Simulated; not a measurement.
# Co4Fe4, PBE: a self-consistent calculation at fixed positions

Program: an electronic-structure code (development build), plane waves with its own PAW datasets. The cell is strained, with displaced atoms. It was generated, and needn't be a real material.

## Input

Lengths are in Å, energies in eV and positions fractional. Keys for the starting density, mixing and convergence are left out.

```yaml
crystal:
  lattice:
    - [2.908984, -0.116456, -2.856666]
    - [-0.170798, 5.84471, 0.062115]
    - [2.987278, -0.054342, 2.93496]
  atoms:
    - { symbol: Co, position: [0.012178, 0.994224, 0.990187] }
    - { symbol: Co, position: [0.009406, 0.501644, 0.999199] }
    - { symbol: Co, position: [0.508332, 0.999109, 0.501714] }
    - { symbol: Co, position: [0.499247, 0.50473, 0.494577] }
    - { symbol: Fe, position: [0.005292, 0.259451, 0.498022] }
    - { symbol: Fe, position: [0.011631, 0.740255, 0.505837] }
    - { symbol: Fe, position: [0.479671, 0.241319, 0.007065] }
    - { symbol: Fe, position: [0.508024, 0.75208, 0.992373] }
kpoints:
  mp_grid: { grid: [5, 3, 4], shift: [0.0, 0.0, 0.0] }
magnetization:
  spin_polarized: false
scf:
  occupations: { method: fermi_dirac }
  lower_state_search: "off"
hamiltonian:
  pseudopotentials: { kind: paw }
  xc: pbe
basis:
  ecutwfc: 420
```

## Result

- Free energy: -38421.4572 eV per cell, -4802.6821 eV per atom (its zero depends on the PAW datasets)
- Energy extrapolated to zero smearing: -38420.9553 eV per cell
- Valence electrons: 132
- k-points at the start of the run: 31
- Spin: not polarised

Electrons near each atom are the smooth valence density's integral over a sphere (radii in Å: Co 1.39, Fe 1.40). The spheres may overlap, only waves up to 11 Å⁻¹ are summed, and the values aren't ionic charges.

| Atom | Electrons |
|---|---|
| Co 1 | 16.69 |
| Co 2 | 16.70 |
| Co 3 | 16.66 |
| Co 4 | 16.71 |
| Fe 5 | 15.72 |
| Fe 6 | 15.76 |
| Fe 7 | 15.73 |
| Fe 8 | 15.76 |

Long-wave Fourier components of the smooth valence density, as its integral over the cell times exp(-iG·r), in electrons:

| h k l | d, Å | Re | Im |
|---|---|---|---|
| 0 1 0 | 5.836 | -0.77 | 1.29 |
| 0 0 1 | 4.186 | -0.04 | 1.00 |
| 1 0 0 | 4.072 | 0.03 | -3.68 |
| 0 1 -1 | 3.443 | 4.03 | -1.15 |
| 1 -1 0 | 3.431 | -0.67 | 0.52 |
| 0 1 1 | 3.361 | 0.51 | 1.48 |
| 1 1 0 | 3.254 | -3.87 | 0.54 |
| 1 0 1 | 2.943 | 4.70 | -0.60 |
| 0 2 0 | 2.918 | 4.83 | -0.93 |
| 1 0 -1 | 2.894 | 4.75 | -3.29 |
| 1 -1 1 | 2.692 | 2.43 | -1.86 |
| 1 -1 -1 | 2.617 | 3.12 | -1.96 |
| 1 1 -1 | 2.570 | -2.15 | -0.31 |
| 1 1 1 | 2.568 | -1.25 | 0.10 |

This state isn't known to be the ground state.
